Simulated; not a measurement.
# BaCuC2O6, r2SCAN +U: a self-consistent calculation at fixed positions

Program: an electronic-structure code (development build), plane waves with its own PAW datasets. The cell is a known structure type with other elements put in, at an estimated volume. It was generated, and needn't be a real material.

## Input

Lengths are in Å, energies in eV and positions fractional. Keys for the starting density, mixing and convergence are left out.

```yaml
crystal:
  lattice:
    - [4.95185037, 0.0, 0.0]
    - [-2.47592469, 4.2884289, 0.0]
    - [-2.47592469, 1.42947265, 5.51740985]
  atoms:
    - { symbol: Ba, position: [0.0, 0.0, 0.0] }
    - { symbol: Cu, position: [0.5, 0.5, 0.5] }
    - { symbol: C, position: [0.242, 0.758, 0.726] }
    - { symbol: C, position: [0.758, 0.242, 0.274] }
    - { symbol: O, position: [0.441, 0.669, 0.726] }
    - { symbol: O, position: [0.331, 0.046, 0.726] }
    - { symbol: O, position: [0.954, 0.559, 0.726] }
    - { symbol: O, position: [0.669, 0.441, 0.274] }
    - { symbol: O, position: [0.046, 0.331, 0.274] }
    - { symbol: O, position: [0.559, 0.954, 0.274] }
kpoints:
  mp_grid: { grid: [4, 4, 3], shift: [0.0, 0.0, 0.5] }
magnetization:
  spin_polarized: false
scf:
  occupations: { method: fermi_dirac }
  lower_state_search: "off"
hamiltonian:
  pseudopotentials: { kind: paw }
  xc: r2scan
  hubbard:
    projectors: all-electron-ortho-atomic
    sites: [{ species: Cu, l: d, u_eff: 6.21 }]
basis:
  ecutwfc: 500
```

## Result

- Free energy: -16510.2689 eV per cell, -1651.0269 eV per atom (its zero depends on the PAW datasets)
- Energy extrapolated to zero smearing: -16510.1666 eV per cell
- Valence electrons: 73
- k-points at the start of the run: 17
- Spin: not polarised

Electrons near each atom are the smooth valence density's integral over a sphere (radii in Å: Ba 1.40, Cu 1.40, C 1.06, O 0.95). The spheres may overlap, only waves up to 11 Å⁻¹ are summed, and the values aren't ionic charges.

| Atom | Electrons |
|---|---|
| Ba 1 | 7.36 |
| Cu 2 | 18.72 |
| C 3 | 6.23 |
| C 4 | 6.23 |
| O 5 | 6.02 |
| O 6 | 6.02 |
| O 7 | 6.02 |
| O 8 | 6.02 |
| O 9 | 6.02 |
| O 10 | 6.02 |

Eigenvalues of the Hubbard occupation matrices (for one spin):

- Cu 2 3d: 0.88 0.89 1.00 1.00 1.00

Long-wave Fourier components of the smooth valence density, as its integral over the cell times exp(-iG·r), in electrons:

| h k l | d, Å | Re | Im |
|---|---|---|---|
| 0 0 1 | 5.517 | -16.3 | 0.00 |
| 0 1 0 | 4.151 | -15.4 | 0.00 |
| 1 0 0 | 4.151 | -15.4 | 0.00 |
| 1 -1 -1 | 4.151 | -15.4 | 0.00 |
| 0 1 1 | 3.808 | 7.05 | 0.00 |
| 1 0 -1 | 3.808 | 7.05 | 0.00 |
| 1 -1 0 | 3.808 | 7.05 | 0.00 |
| 0 1 -1 | 2.978 | 30.8 | 0.00 |
| 1 0 1 | 2.978 | 30.8 | 0.00 |
| 1 -1 -2 | 2.978 | 30.8 | 0.00 |
| 0 0 2 | 2.759 | -11.0 | 0.00 |
| 0 1 2 | 2.620 | -4.32 | 0.00 |
| 1 0 -2 | 2.620 | -4.32 | 0.00 |
| 1 -1 1 | 2.620 | -4.32 | 0.00 |

This state isn't known to be the ground state.
